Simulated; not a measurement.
# S12Si12Zr12, r2SCAN: a self-consistent calculation at fixed positions

Program: an electronic-structure code (development build), plane waves with its own PAW datasets. The cell is a slab in vacuum. It was generated, and needn't be a real material.

## Input

Lengths are in Å, energies in eV and positions fractional. Keys for the starting density, mixing and convergence are left out.

```yaml
crystal:
  lattice:
    - [3.599578, 0.0, 0.0]
    - [0.005339, 3.568545, 0.0]
    - [0.0, 0.0, 61.031767]
  atoms:
    - { symbol: S, position: [0.054229, 0.47369, 0.10152] }
    - { symbol: S, position: [0.000765, 0.594529, 0.235455] }
    - { symbol: S, position: [0.016192, 0.482086, 0.366894] }
    - { symbol: S, position: [0.984869, 0.376641, 0.496527] }
    - { symbol: S, position: [0.918063, 0.422634, 0.629991] }
    - { symbol: S, position: [0.917464, 0.385983, 0.757056] }
    - { symbol: S, position: [0.549687, 0.98109, 0.070282] }
    - { symbol: S, position: [0.496334, 0.980573, 0.199839] }
    - { symbol: S, position: [0.496086, 0.971048, 0.33313] }
    - { symbol: S, position: [0.449642, 0.01237, 0.468715] }
    - { symbol: S, position: [0.476936, 0.977147, 0.599707] }
    - { symbol: S, position: [0.423383, 0.954673, 0.725264] }
    - { symbol: Si, position: [0.057311, 0.022329, 0.019502] }
    - { symbol: Si, position: [0.980202, 0.974442, 0.150652] }
    - { symbol: Si, position: [0.972493, 0.94046, 0.28177] }
    - { symbol: Si, position: [0.979642, 0.962502, 0.413322] }
    - { symbol: Si, position: [0.953539, 0.960897, 0.548576] }
    - { symbol: Si, position: [0.940506, 0.03202, 0.680491] }
    - { symbol: Si, position: [0.446974, 0.493539, 0.020238] }
    - { symbol: Si, position: [0.421022, 0.487058, 0.151514] }
    - { symbol: Si, position: [0.463588, 0.406605, 0.281766] }
    - { symbol: Si, position: [0.451677, 0.452433, 0.412922] }
    - { symbol: Si, position: [0.439327, 0.436409, 0.548596] }
    - { symbol: Si, position: [0.447331, 0.46859, 0.679652] }
    - { symbol: Zr, position: [0.987376, 0.456269, 0.055542] }
    - { symbol: Zr, position: [0.994778, 0.507526, 0.18665] }
    - { symbol: Zr, position: [0.985351, 0.451282, 0.319652] }
    - { symbol: Zr, position: [0.898041, 0.452027, 0.452258] }
    - { symbol: Zr, position: [0.999697, 0.405403, 0.581752] }
    - { symbol: Zr, position: [0.919788, 0.47219, 0.718904] }
    - { symbol: Zr, position: [0.441087, 0.931935, 0.114025] }
    - { symbol: Zr, position: [0.475523, 0.97663, 0.248664] }
    - { symbol: Zr, position: [0.422596, 0.00493, 0.37686] }
    - { symbol: Zr, position: [0.425034, 0.945405, 0.510166] }
    - { symbol: Zr, position: [0.487756, 0.957645, 0.643558] }
    - { symbol: Zr, position: [0.492551, 0.913171, 0.774443] }
kpoints:
  mp_grid: { grid: [5, 5, 1], shift: [0.5, 0.0, 0.0] }
magnetization:
  spin_polarized: false
scf:
  occupations: { method: fermi_dirac }
  lower_state_search: "off"
hamiltonian:
  pseudopotentials: { kind: paw }
  xc: r2scan
basis:
  ecutwfc: 500
```

## Result

- Free energy: -68915.2129 eV per cell, -1914.3115 eV per atom (its zero depends on the PAW datasets)
- Energy extrapolated to zero smearing: -68915.0431 eV per cell
- Valence electrons: 264
- k-points at the start of the run: 13
- Spin: not polarised

Electrons near each atom are the smooth valence density's integral over a sphere (radii in Å: S 1.32, Si 1.40, Zr 1.40). The spheres may overlap, only waves up to 11 Å⁻¹ are summed, and the values aren't ionic charges.

| Atom | Electrons |
|---|---|
| S 1 | 5.66 |
| S 2 | 5.60 |
| S 3 | 5.67 |
| S 4 | 5.62 |
| S 5 | 5.55 |
| S 6 | 5.63 |
| S 7 | 5.56 |
| S 8 | 5.51 |
| S 9 | 5.56 |
| S 10 | 5.59 |
| S 11 | 5.48 |
| S 12 | 5.62 |
| Si 13 | 3.48 |
| Si 14 | 3.60 |
| Si 15 | 3.63 |
| Si 16 | 3.51 |
| Si 17 | 3.62 |
| Si 18 | 3.54 |
| Si 19 | 3.52 |
| Si 20 | 3.62 |
| Si 21 | 3.64 |
| Si 22 | 3.53 |
| Si 23 | 3.62 |
| Si 24 | 3.56 |
| Zr 25 | 10.07 |
| Zr 26 | 10.06 |
| Zr 27 | 9.98 |
| Zr 28 | 9.96 |
| Zr 29 | 10.11 |
| Zr 30 | 10.26 |
| Zr 31 | 10.21 |
| Zr 32 | 10.31 |
| Zr 33 | 10.25 |
| Zr 34 | 10.12 |
| Zr 35 | 10.10 |
| Zr 36 | 9.86 |

Long-wave Fourier components of the smooth valence density, as its integral over the cell times exp(-iG·r), in electrons:

| h k l | d, Å | Re | Im |
|---|---|---|---|
| 0 0 1 | 61.032 | -53.0 | -36.9 |
| 0 0 2 | 30.516 | -18.6 | -48.7 |
| 0 0 3 | 20.344 | 9.02 | -33.3 |
| 0 0 4 | 15.258 | 11.2 | -10.3 |
| 0 0 5 | 12.206 | -6.37 | 2.15 |
| 0 0 6 | 10.172 | -14.9 | -6.74 |
| 0 0 7 | 8.719 | -20.7 | -22.6 |
| 0 0 8 | 7.629 | 14.1 | 9.39 |
| 0 0 9 | 6.781 | -2.50 | -1.78 |
| 0 0 10 | 6.103 | -4.72 | 3.62 |
| 0 0 11 | 5.548 | 0.31 | -5.45 |
| 0 0 12 | 5.086 | -2.72 | -2.78 |
| 0 0 13 | 4.695 | -9.50 | -12.8 |
| 0 0 14 | 4.359 | -2.94 | -4.05 |

This state isn't known to be the ground state.
